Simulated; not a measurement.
# Gd3Al7Ag2, r2SCAN: a self-consistent calculation at fixed positions

Program: an electronic-structure code (development build), plane waves with its own PAW datasets. The cell matches entry 1509774 of the Crystallography Open Database, at 1.042 times its volume per atom.

## Input

Lengths are in Å, energies in eV and positions fractional. Keys for the starting density, mixing and convergence are left out.

```yaml
crystal:
  lattice:
    - [2.821466, 4.886922, 0.0]
    - [-2.821466, 4.886922, 0.0]
    - [0.0, -3.257945, 8.914267]
  atoms:
    - { symbol: Gd, position: [0.0, 0.0, 0.0] }
    - { symbol: Gd, position: [0.1419, 0.1419, 0.4257] }
    - { symbol: Gd, position: [0.8581, 0.8581, 0.5743] }
    - { symbol: Al, position: [0.5859, 0.0798, 0.2516] }
    - { symbol: Al, position: [0.5859, 0.5859, 0.2516] }
    - { symbol: Al, position: [0.0798, 0.5859, 0.2516] }
    - { symbol: Al, position: [0.4141, 0.9202, 0.7484] }
    - { symbol: Al, position: [0.9202, 0.4141, 0.7484] }
    - { symbol: Al, position: [0.4141, 0.4141, 0.7484] }
    - { symbol: Al, position: [0.5, 0.5, 0.5] }
    - { symbol: Ag, position: [0.3357, 0.3357, 0.0071] }
    - { symbol: Ag, position: [0.6643, 0.6643, 0.9929] }
kpoints:
  mp_grid: { grid: [4, 4, 2], shift: [0.0, 0.0, 0.0] }
magnetization:
  spin_polarized: false
scf:
  occupations: { method: fermi_dirac }
  lower_state_search: standard
hamiltonian:
  pseudopotentials: { kind: paw }
  xc: r2scan
basis:
  ecutwfc: 500
```

## Result

- Free energy: -47011.1836 eV per cell, -3917.5986 eV per atom (its zero depends on the PAW datasets)
- Energy extrapolated to zero smearing: -47010.9405 eV per cell
- Valence electrons: 113
- k-points at the start of the run: 20 (the crystal's symmetry wasn't imposed)
- Spin: not polarised

Electrons near each atom are the smooth valence density's integral over a sphere (radii in Å: Gd 1.40, Al 1.40, Ag 1.40). The spheres may overlap, only waves up to 11 Å⁻¹ are summed, and the values aren't ionic charges.

| Atom | Electrons |
|---|---|
| Gd 1 | 15.75 |
| Gd 2 | 15.87 |
| Gd 3 | 15.87 |
| Al 4 | 2.10 |
| Al 5 | 2.10 |
| Al 6 | 2.10 |
| Al 7 | 2.10 |
| Al 8 | 2.10 |
| Al 9 | 2.10 |
| Al 10 | 2.12 |
| Ag 11 | 18.19 |
| Ag 12 | 18.19 |

Long-wave Fourier components of the smooth valence density, as its integral over the cell times exp(-iG·r), in electrons:

| h k l | d, Å | Re | Im |
|---|---|---|---|
| 0 0 1 | 8.914 | 20.2 | 0.00 |
| 0 1 0 | 4.807 | 11.1 | 0.00 |
| 1 0 0 | 4.807 | 11.1 | 0.00 |
| 1 1 -1 | 4.807 | 11.1 | 0.00 |
| 1 1 0 | 4.590 | -7.11 | 0.00 |
| 0 1 -1 | 4.590 | -7.12 | 0.00 |
| 1 0 -1 | 4.590 | -7.12 | 0.00 |
| 0 0 2 | 4.457 | 53.6 | 0.00 |
| 0 1 1 | 3.945 | -24.4 | 0.00 |
| 1 0 1 | 3.945 | -24.4 | 0.00 |
| 1 1 -2 | 3.945 | -24.4 | 0.00 |
| 1 1 1 | 3.608 | -5.68 | 0.00 |
| 0 1 -2 | 3.608 | -5.70 | 0.00 |
| 1 0 -2 | 3.608 | -5.70 | 0.00 |

This state isn't known to be the ground state.
